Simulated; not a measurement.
# Bi2O4Br2Sr2, a composed functional: a self-consistent calculation at fixed positions

Program: an electronic-structure code (development build), plane waves with its own PAW datasets. The cell is strained, with displaced atoms. It was generated, and needn't be a real material.

## Input

Lengths are in Å, energies in eV and positions fractional. Keys for the starting density, mixing and convergence are left out.

```yaml
crystal:
  lattice:
    - [5.571084, -0.05614, -0.007825]
    - [2.847958, -6.23915, 0.03747]
    - [0.00766, 0.036438, -5.423171]
  atoms:
    - { symbol: Bi, position: [0.03312, 0.855858, 0.768012] }
    - { symbol: Bi, position: [0.917747, 0.175818, 0.252114] }
    - { symbol: O, position: [0.262331, 0.962106, 0.029841] }
    - { symbol: O, position: [0.736512, 0.003489, 0.519018] }
    - { symbol: O, position: [0.792547, 0.967431, 0.030528] }
    - { symbol: O, position: [0.243802, 0.02503, 0.502986] }
    - { symbol: Br, position: [0.720192, 0.494056, 0.732124] }
    - { symbol: Br, position: [0.251014, 0.495889, 0.25373] }
    - { symbol: Sr, position: [0.375326, 0.233142, 0.715861] }
    - { symbol: Sr, position: [0.610588, 0.775039, 0.29102] }
kpoints:
  mp_grid: { grid: [4, 3, 4], shift: [0.0, 0.0, 0.5] }
magnetization:
  spin_polarized: false
scf:
  occupations: { method: fermi_dirac }
  lower_state_search: "off"
hamiltonian:
  pseudopotentials: { kind: paw }
  xc: { exchange: { pbe: 0.37, rpw86: 0.63 }, correlation: pbe }
basis:
  ecutwfc: 420
```

## Result

- Free energy: -39937.2037 eV per cell, -3993.7204 eV per atom (its zero depends on the PAW datasets)
- Energy extrapolated to zero smearing: -39937.2037 eV per cell
- Valence electrons: 88
- k-points at the start of the run: 24
- Spin: not polarised

Electrons near each atom are the smooth valence density's integral over a sphere (radii in Å: Bi 1.40, O 0.95, Br 1.40, Sr 1.40). The spheres may overlap, only waves up to 11 Å⁻¹ are summed, and the values aren't ionic charges.

| Atom | Electrons |
|---|---|
| Bi 1 | 13.25 |
| Bi 2 | 12.82 |
| O 3 | 5.68 |
| O 4 | 5.79 |
| O 5 | 5.85 |
| O 6 | 5.73 |
| Br 7 | 6.16 |
| Br 8 | 6.15 |
| Sr 9 | 8.27 |
| Sr 10 | 8.24 |

Long-wave Fourier components of the smooth valence density, as the integral over the cell of the density times exp(-iG·r), in electrons:

| h k l | d, Å | Re | Im |
|---|---|---|---|
| 0 1 0 | 6.210 | 26.4 | -0.19 |
| 0 0 1 | 5.423 | -3.27 | -1.37 |
| 1 1 0 | 5.121 | 8.52 | 1.00 |
| 1 0 0 | 5.045 | 10.1 | 2.37 |
| 0 1 -1 | 4.112 | 4.94 | 3.83 |
| 0 1 1 | 4.058 | -3.89 | 4.14 |
| 1 1 -1 | 3.728 | 16.0 | 1.44 |
| 1 1 1 | 3.718 | -6.57 | 1.23 |
| 1 0 1 | 3.709 | 10.1 | -0.48 |
| 1 0 -1 | 3.679 | -1.85 | -1.18 |
| 1 2 0 | 3.355 | 3.06 | 0.44 |
| 1 -1 0 | 3.291 | 10.7 | 0.94 |
| 0 2 0 | 3.105 | 7.24 | 4.65 |
| 1 2 -1 | 2.865 | 29.1 | 1.36 |

This state isn't known to be the ground state.
